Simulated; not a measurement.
# Sn2Lu2Ag2, r2SCAN: a self-consistent calculation at fixed positions

Program: an electronic-structure code (development build), plane waves with its own PAW datasets. The cell is strained, with displaced atoms. It was generated, and needn't be a real material.

## Input

Lengths are in Å, energies in eV and positions fractional. Keys for the starting density, mixing and convergence are left out.

```yaml
crystal:
  lattice:
    - [4.476638, -0.042646, 0.054174]
    - [-2.275251, 3.855709, 0.007528]
    - [0.084528, 0.062366, 7.017577]
  atoms:
    - { symbol: Sn, position: [0.330099, 0.656176, 0.279884] }
    - { symbol: Sn, position: [0.664757, 0.324367, 0.782163] }
    - { symbol: Lu, position: [0.011045, 0.026404, 0.991183] }
    - { symbol: Lu, position: [0.016261, 0.002248, 0.497617] }
    - { symbol: Ag, position: [0.327109, 0.678146, 0.681635] }
    - { symbol: Ag, position: [0.652366, 0.326986, 0.183523] }
kpoints:
  mp_grid: { grid: [5, 5, 3], shift: [0.5, 0.5, 0.0] }
magnetization:
  spin_polarized: false
scf:
  occupations: { method: fermi_dirac }
  lower_state_search: "off"
hamiltonian:
  pseudopotentials: { kind: paw }
  xc: r2scan
basis:
  ecutwfc: 500
```

## Result

- Free energy: -56775.0517 eV per cell, -9462.5086 eV per atom (its zero depends on the PAW datasets)
- Energy extrapolated to zero smearing: -56775.0391 eV per cell
- Valence electrons: 116
- k-points at the start of the run: 38
- Spin: not polarised

Electrons near each atom are the smooth valence density's integral over a sphere (radii in Å: Sn 1.40, Lu 1.40, Ag 1.40). The spheres may overlap, only waves up to 11 Å⁻¹ are summed, and the values aren't ionic charges.

| Atom | Electrons |
|---|---|
| Sn 1 | 12.62 |
| Sn 2 | 12.65 |
| Lu 3 | 22.96 |
| Lu 4 | 22.95 |
| Ag 5 | 18.45 |
| Ag 6 | 18.44 |

Long-wave Fourier components of the smooth valence density, as the integral over the cell of the density times exp(-iG·r), in electrons:

| h k l | d, Å | Re | Im |
|---|---|---|---|
| 0 0 1 | 7.015 | -0.05 | 0.80 |
| 1 -1 0 | 3.898 | 13.5 | -0.65 |
| 0 1 0 | 3.833 | 15.5 | -3.90 |
| 1 0 0 | 3.833 | 13.7 | -4.49 |
| 0 0 2 | 3.508 | 1.47 | -11.3 |
| 1 -1 1 | 3.425 | -5.30 | -10.9 |
| 1 0 1 | 3.407 | 5.24 | 15.2 |
| 1 -1 -1 | 3.390 | 6.52 | -7.62 |
| 0 1 1 | 3.390 | -7.06 | -13.8 |
| 0 1 -1 | 3.338 | 6.56 | -17.8 |
| 1 0 -1 | 3.322 | -6.50 | 11.2 |
| 1 0 2 | 2.627 | 45.0 | 6.10 |
| 1 -1 2 | 2.623 | 45.0 | 8.90 |
| 0 1 2 | 2.612 | 45.4 | 4.64 |

This state isn't known to be the ground state.
